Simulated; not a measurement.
# Si2Ag2Sr, a composed functional: a self-consistent calculation at fixed positions

Program: an electronic-structure code (development build), plane waves with its own PAW datasets. The cell is disordered. It was generated, and needn't be a real material.

## Input

Lengths are in Å, energies in eV and positions fractional. Keys for the starting density, mixing and convergence are left out.

```yaml
crystal:
  lattice:
    - [4.594732, -0.703547, 0.60202]
    - [0.134495, 5.219288, 0.131016]
    - [0.154854, -1.007778, 4.389972]
  atoms:
    - { symbol: Si, position: [0.034818, 0.9204, 0.360014] }
    - { symbol: Si, position: [0.782592, 0.968782, 0.970516] }
    - { symbol: Ag, position: [0.318228, 0.166894, 0.934362] }
    - { symbol: Ag, position: [0.496605, 0.738323, 0.422173] }
    - { symbol: Sr, position: [0.908512, 0.443992, 0.665255] }
kpoints:
  mp_grid: { grid: [4, 4, 4], shift: [0.0, 0.0, 0.5] }
magnetization:
  spin_polarized: false
scf:
  occupations: { method: gaussian, width: 0.0192 }
  lower_state_search: "off"
hamiltonian:
  pseudopotentials: { kind: paw }
  xc: { exchange: { rpbe: 0.16, pbe: 0.84 }, correlation: pbe }
basis:
  ecutwfc: 420
```

## Result

- Free energy: -20000.3070 eV per cell, -4000.0614 eV per atom (its zero depends on the PAW datasets)
- Energy extrapolated to zero smearing: -20000.3068 eV per cell
- Valence electrons: 56
- k-points at the start of the run: 32
- Spin: not polarised

Electrons near each atom are the smooth valence density's integral over a sphere (radii in Å: Si 1.40, Ag 1.40, Sr 1.40). The spheres may overlap, only waves up to 11 Å⁻¹ are summed, and the values aren't ionic charges.

| Atom | Electrons |
|---|---|
| Si 1 | 3.43 |
| Si 2 | 3.42 |
| Ag 3 | 18.16 |
| Ag 4 | 18.16 |
| Sr 5 | 8.19 |

Long-wave Fourier components of the smooth valence density, as its integral over the cell times exp(-iG·r), in electrons:

| h k l | d, Å | Re | Im |
|---|---|---|---|
| 0 1 0 | 5.100 | 4.94 | 1.38 |
| 1 0 0 | 4.582 | -13.8 | -9.14 |
| 0 0 1 | 4.351 | -2.05 | 3.28 |
| 0 1 -1 | 3.649 | -3.06 | -21.0 |
| 1 -1 0 | 3.566 | 5.36 | 1.80 |
| 1 0 1 | 3.469 | 5.74 | -4.02 |
| 1 1 0 | 3.270 | -13.8 | -16.9 |
| 1 -1 1 | 3.195 | 19.3 | -21.3 |
| 0 1 1 | 3.051 | 21.5 | -22.0 |
| 1 0 -1 | 2.913 | 1.93 | -16.5 |
| 1 1 1 | 2.625 | -12.5 | 3.55 |
| 1 1 -1 | 2.604 | -8.23 | 18.4 |
| 0 2 0 | 2.550 | -12.9 | -8.18 |
| 1 -1 -1 | 2.462 | -1.96 | -15.3 |

This state isn't known to be the ground state.
